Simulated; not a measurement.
# ReO6Sr2Zn, PBE: a self-consistent calculation at fixed positions

Program: an electronic-structure code (development build), plane waves with its own PAW datasets. The cell is strained, with displaced atoms. It was generated, and needn't be a real material.

## Input

Lengths are in Å, energies in eV and positions fractional. Keys for the starting density, mixing and convergence are left out.

```yaml
crystal:
  lattice:
    - [0.120178, 5.520759, 0.075003]
    - [5.53332, 0.120178, -0.00514]
    - [2.830437, 2.766653, -3.868007]
  atoms:
    - { symbol: Re, position: [0.489673, 0.479313, 0.019487] }
    - { symbol: O, position: [0.264915, 0.251779, 0.493332] }
    - { symbol: O, position: [0.750686, 0.744858, 0.517988] }
    - { symbol: O, position: [0.22811, 0.30719, 0.986394] }
    - { symbol: O, position: [0.278788, 0.756706, 0.018598] }
    - { symbol: O, position: [0.775401, 0.708198, 0.002559] }
    - { symbol: O, position: [0.714752, 0.242725, 0.971146] }
    - { symbol: Sr, position: [0.763707, 0.270432, 0.470474] }
    - { symbol: Sr, position: [0.24401, 0.746029, 0.509908] }
    - { symbol: Zn, position: [0.007432, 0.022877, 0.988753] }
kpoints:
  mp_grid: { grid: [4, 4, 5], shift: [0.5, 0.5, 0.5] }
magnetization:
  spin_polarized: false
scf:
  occupations: { method: gaussian, width: 0.0495 }
  lower_state_search: "off"
hamiltonian:
  pseudopotentials: { kind: paw }
  xc: pbe
basis:
  ecutwfc: 420
```

## Result

- Free energy: -24685.9276 eV per cell, -2468.5928 eV per atom (its zero depends on the PAW datasets)
- Energy extrapolated to zero smearing: -24685.9226 eV per cell
- Valence electrons: 83
- k-points at the start of the run: 40
- Spin: not polarised

Electrons near each atom are the smooth valence density's integral over a sphere (radii in Å: Re 1.40, O 0.95, Sr 1.40, Zn 1.40). The spheres may overlap, only waves up to 11 Å⁻¹ are summed, and the values aren't ionic charges.

| Atom | Electrons |
|---|---|
| Re 1 | 15.07 |
| O 2 | 5.82 |
| O 3 | 5.74 |
| O 4 | 5.80 |
| O 5 | 5.77 |
| O 6 | 5.72 |
| O 7 | 5.85 |
| Sr 8 | 8.11 |
| Sr 9 | 8.10 |
| Zn 10 | 11.95 |

Long-wave Fourier components of the smooth valence density, as its integral over the cell times exp(-iG·r), in electrons:

| h k l | d, Å | Re | Im |
|---|---|---|---|
| 1 0 0 | 4.563 | -1.20 | -1.17 |
| 0 1 1 | 4.518 | -2.99 | -0.66 |
| 0 1 0 | 4.506 | -5.09 | -2.48 |
| 1 0 1 | 4.447 | -1.98 | 0.71 |
| 1 1 1 | 3.993 | 16.7 | -0.23 |
| 0 0 1 | 3.902 | 17.5 | -0.27 |
| 1 -1 0 | 3.823 | 16.6 | -0.53 |
| 1 1 0 | 2.816 | 15.0 | 0.30 |
| 1 1 2 | 2.766 | 13.9 | 1.10 |
| 0 2 1 | 2.765 | 16.6 | -1.05 |
| 1 -1 -1 | 2.760 | 14.5 | 0.69 |
| 2 0 1 | 2.758 | 16.9 | -1.79 |
| 1 -1 1 | 2.702 | 13.8 | 1.62 |
| 2 1 1 | 2.408 | -4.09 | -2.34 |

This state isn't known to be the ground state.
